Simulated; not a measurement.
# O8Cd2HMo, a composed functional: a self-consistent calculation at fixed positions

Program: an electronic-structure code (development build), plane waves with its own PAW datasets. The cell is a crystal's, with a point defect. It was generated, and needn't be a real material.

## Input

Lengths are in Å, energies in eV and positions fractional. Keys for the starting density, mixing and convergence are left out.

```yaml
crystal:
  lattice:
    - [-0.009532, 5.087512, -0.041942]
    - [5.114438, -0.009532, 0.007435]
    - [2.544407, 2.584381, -5.541451]
  atoms:
    - { symbol: O, position: [0.234878, 0.336866, 0.82354] }
    - { symbol: O, position: [0.086187, 0.193422, 0.310985] }
    - { symbol: O, position: [0.943274, 0.843841, 0.819766] }
    - { symbol: O, position: [0.580743, 0.477454, 0.311784] }
    - { symbol: O, position: [0.508624, 0.899447, 0.695106] }
    - { symbol: O, position: [0.658588, 0.056017, 0.186058] }
    - { symbol: O, position: [0.790668, 0.415172, 0.691217] }
    - { symbol: O, position: [0.158192, 0.766217, 0.191993] }
    - { symbol: Cd, position: [0.502851, 0.498469, 0.007724] }
    - { symbol: Cd, position: [0.244211, 0.74933, 0.493405] }
    - { symbol: H, position: [0.994563, 0.003408, 0.998256] }
    - { symbol: Mo, position: [0.740932, 0.252803, 0.504604] }
kpoints:
  mp_grid: { grid: [4, 4, 3], shift: [0.5, 0.5, 0.5] }
magnetization:
  spin_polarized: false
scf:
  occupations: { method: fermi_dirac, width: 0.0154 }
  lower_state_search: "off"
hamiltonian:
  pseudopotentials: { kind: paw }
  xc: { exchange: { b88: 0.17, rpw86: 0.83 }, correlation: lda }
basis:
  ecutwfc: 420
```

## Result

- Free energy: -26385.8660 eV per cell, -2198.8222 eV per atom (its zero depends on the PAW datasets)
- Energy extrapolated to zero smearing: -26385.8563 eV per cell
- Valence electrons: 103
- k-points at the start of the run: 24
- Spin: not polarised

Electrons near each atom are the smooth valence density's integral over a sphere (radii in Å: O 0.95, Cd 1.40, H 0.66, Mo 1.40). The spheres may overlap, only waves up to 11 Å⁻¹ are summed, and the values aren't ionic charges.

| Atom | Electrons |
|---|---|
| O 1 | 5.34 |
| O 2 | 5.67 |
| O 3 | 5.35 |
| O 4 | 5.70 |
| O 5 | 5.66 |
| O 6 | 5.36 |
| O 7 | 5.69 |
| O 8 | 5.37 |
| Cd 9 | 18.67 |
| Cd 10 | 18.64 |
| H 11 | 0.37 |
| Mo 12 | 13.77 |

Long-wave Fourier components of the smooth valence density, as its integral over the cell times exp(-iG·r), in electrons:

| h k l | d, Å | Re | Im |
|---|---|---|---|
| 0 0 1 | 5.524 | -9.38 | -1.42 |
| 1 0 1 | 4.650 | -15.3 | 5.20 |
| 0 1 0 | 4.646 | -14.0 | 4.07 |
| 0 1 1 | 4.636 | -13.3 | -4.44 |
| 1 0 0 | 4.592 | -14.2 | -4.04 |
| 1 -1 0 | 3.613 | -7.52 | -1.84 |
| 1 1 1 | 3.600 | -7.88 | -3.43 |
| 1 -1 1 | 3.043 | 35.4 | 0.71 |
| 1 1 2 | 3.029 | 33.3 | 0.74 |
| 1 0 2 | 3.006 | -6.05 | -0.09 |
| 1 -1 -1 | 3.005 | 34.7 | 1.16 |
| 1 1 0 | 3.003 | 35.6 | 0.52 |
| 0 1 -1 | 2.993 | -8.40 | -2.57 |
| 0 1 2 | 2.984 | -10.4 | 2.98 |

This state isn't known to be the ground state.
